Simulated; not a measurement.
# Cs2Li2Cr2O8, a composed functional: a self-consistent calculation at fixed positions

Program: an electronic-structure code (development build), plane waves with its own PAW datasets. The cell is a known structure type with other elements put in, at an estimated volume. It was generated, and needn't be a real material.

## Input

Lengths are in Å, energies in eV and positions fractional. Keys for the starting density, mixing and convergence are left out.

```yaml
crystal:
  lattice:
    - [5.614913, 0.0, 0.0]
    - [-2.807456, 4.862661, 0.0]
    - [0.0, 0.0, 9.401356]
  atoms:
    - { symbol: Cs, position: [0.0, 0.0, 0.0] }
    - { symbol: Cs, position: [0.0, 0.0, 0.5] }
    - { symbol: Li, position: [0.3333, 0.6667, 0.18] }
    - { symbol: Li, position: [0.6666, 0.3333, 0.68] }
    - { symbol: Cr, position: [0.3333, 0.6667, 0.792] }
    - { symbol: Cr, position: [0.6666, 0.3333, 0.292] }
    - { symbol: O, position: [0.3333, 0.6667, 0.969] }
    - { symbol: O, position: [0.6666, 0.3333, 0.469] }
    - { symbol: O, position: [0.409, 0.368, 0.2345] }
    - { symbol: O, position: [0.041, 0.409, 0.7345] }
    - { symbol: O, position: [0.632, 0.041, 0.2345] }
    - { symbol: O, position: [0.591, 0.632, 0.7345] }
    - { symbol: O, position: [0.959, 0.591, 0.2345] }
    - { symbol: O, position: [0.368, 0.959, 0.7345] }
kpoints:
  mp_grid: { grid: [4, 4, 2], shift: [0.0, 0.0, 0.0] }
magnetization:
  spin_polarized: false
scf:
  occupations: { method: cold, width: 0.0101 }
  lower_state_search: "off"
hamiltonian:
  pseudopotentials: { kind: paw }
  xc: { exchange: { b88: 0.4, rpw86: 0.6 }, correlation: pbesol }
basis:
  ecutwfc: 420
```

## Result

- Free energy: -23247.2072 eV per cell, -1660.5148 eV per atom (its zero depends on the PAW datasets)
- Energy extrapolated to zero smearing: -23247.2072 eV per cell
- Valence electrons: 100
- k-points at the start of the run: 20
- Spin: not polarised

Electrons near each atom are the smooth valence density's integral over a sphere (radii in Å: Cs 1.40, Li 1.40, Cr 1.40, O 0.95). The spheres may overlap, only waves up to 11 Å⁻¹ are summed, and the values aren't ionic charges.

| Atom | Electrons |
|---|---|
| Cs 1 | 6.68 |
| Cs 2 | 6.68 |
| Li 3 | 3.34 |
| Li 4 | 3.34 |
| Cr 5 | 16.80 |
| Cr 6 | 16.80 |
| O 7 | 5.68 |
| O 8 | 5.68 |
| O 9 | 5.70 |
| O 10 | 5.70 |
| O 11 | 5.70 |
| O 12 | 5.70 |
| O 13 | 5.70 |
| O 14 | 5.70 |

Long-wave Fourier components of the smooth valence density, as its integral over the cell times exp(-iG·r), in electrons:

| h k l | d, Å | Re | Im |
|---|---|---|---|
| 0 1 0 | 4.863 | -13.9 | 0.00 |
| 1 0 0 | 4.863 | -13.9 | -0.01 |
| 1 -1 0 | 4.863 | -13.9 | -0.01 |
| 0 0 2 | 4.701 | -33.4 | 5.71 |
| 0 1 1 | 4.319 | -21.5 | 15.2 |
| 0 1 -1 | 4.319 | 21.5 | 15.2 |
| 1 0 1 | 4.319 | 21.5 | -15.2 |
| 1 0 -1 | 4.319 | -21.5 | -15.2 |
| 1 -1 1 | 4.319 | -21.5 | 15.2 |
| 1 -1 -1 | 4.319 | 21.5 | 15.2 |
| 0 1 2 | 3.380 | 17.9 | -4.21 |
| 0 1 -2 | 3.380 | 17.9 | 4.21 |
| 1 0 2 | 3.380 | 17.9 | -4.21 |
| 1 0 -2 | 3.380 | 17.9 | 4.21 |

This state isn't known to be the ground state.
